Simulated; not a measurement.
# MoCl6K2, PBE: a self-consistent calculation at fixed positions

Program: an electronic-structure code (development build), plane waves with its own PAW datasets. The cell is strained, with displaced atoms. It was generated, and needn't be a real material.

## Input

Lengths are in Å, energies in eV and positions fractional. Keys for the starting density, mixing and convergence are left out.

```yaml
crystal:
  lattice:
    - [-0.04381, 4.903335, 4.903368]
    - [4.841268, -0.026904, 4.886461]
    - [4.824525, 4.869685, -0.010161]
  atoms:
    - { symbol: Mo, position: [0.993409, 0.986709, 0.995556] }
    - { symbol: Cl, position: [0.772313, 0.248941, 0.227707] }
    - { symbol: Cl, position: [0.244203, 0.76634, 0.236336] }
    - { symbol: Cl, position: [0.249764, 0.740298, 0.775029] }
    - { symbol: Cl, position: [0.759423, 0.260112, 0.752827] }
    - { symbol: Cl, position: [0.244265, 0.237425, 0.758373] }
    - { symbol: Cl, position: [0.763762, 0.779992, 0.22562] }
    - { symbol: K, position: [0.263829, 0.248575, 0.218667] }
    - { symbol: K, position: [0.776483, 0.740652, 0.725566] }
kpoints:
  mp_grid: { grid: [3, 3, 3], shift: [0.5, 0.5, 0.5] }
magnetization:
  spin_polarized: false
scf:
  occupations: { method: gaussian, width: 0.173 }
  lower_state_search: "off"
hamiltonian:
  pseudopotentials: { kind: paw }
  xc: pbe
basis:
  ecutwfc: 420
```

## Result

- Free energy: -14520.2726 eV per cell, -1613.3636 eV per atom (its zero depends on the PAW datasets)
- Energy extrapolated to zero smearing: -14520.1849 eV per cell
- Valence electrons: 74
- k-points at the start of the run: 14
- Spin: not polarised

Electrons near each atom are the smooth valence density's integral over a sphere (radii in Å: Mo 1.40, Cl 1.28, K 1.40). The spheres may overlap, only waves up to 11 Å⁻¹ are summed, and the values aren't ionic charges.

| Atom | Electrons |
|---|---|
| Mo 1 | 12.88 |
| Cl 2 | 6.25 |
| Cl 3 | 6.24 |
| Cl 4 | 6.29 |
| Cl 5 | 6.26 |
| Cl 6 | 6.24 |
| Cl 7 | 6.38 |
| K 8 | 7.80 |
| K 9 | 7.80 |

Long-wave Fourier components of the smooth valence density, as its integral over the cell times exp(-iG·r), in electrons:

| h k l | d, Å | Re | Im |
|---|---|---|---|
| 1 0 0 | 5.677 | 14.1 | 0.23 |
| 0 1 0 | 5.651 | 12.5 | 0.69 |
| 0 0 1 | 5.625 | 15.2 | 0.46 |
| 1 1 1 | 5.609 | 13.3 | 1.38 |
| 1 1 0 | 4.900 | 8.09 | 2.08 |
| 1 0 1 | 4.900 | 7.88 | -0.74 |
| 0 1 1 | 4.854 | 8.16 | -2.50 |
| 1 -1 0 | 3.470 | 11.4 | -1.68 |
| 2 1 1 | 3.467 | 11.5 | 1.32 |
| 0 1 -1 | 3.462 | 11.6 | 1.09 |
| 1 0 -1 | 3.458 | 11.4 | -2.49 |
| 1 2 1 | 3.439 | 11.3 | 2.96 |
| 1 1 2 | 3.427 | 11.2 | 5.25 |
| 2 0 1 | 2.965 | 5.54 | 0.92 |

This state isn't known to be the ground state.
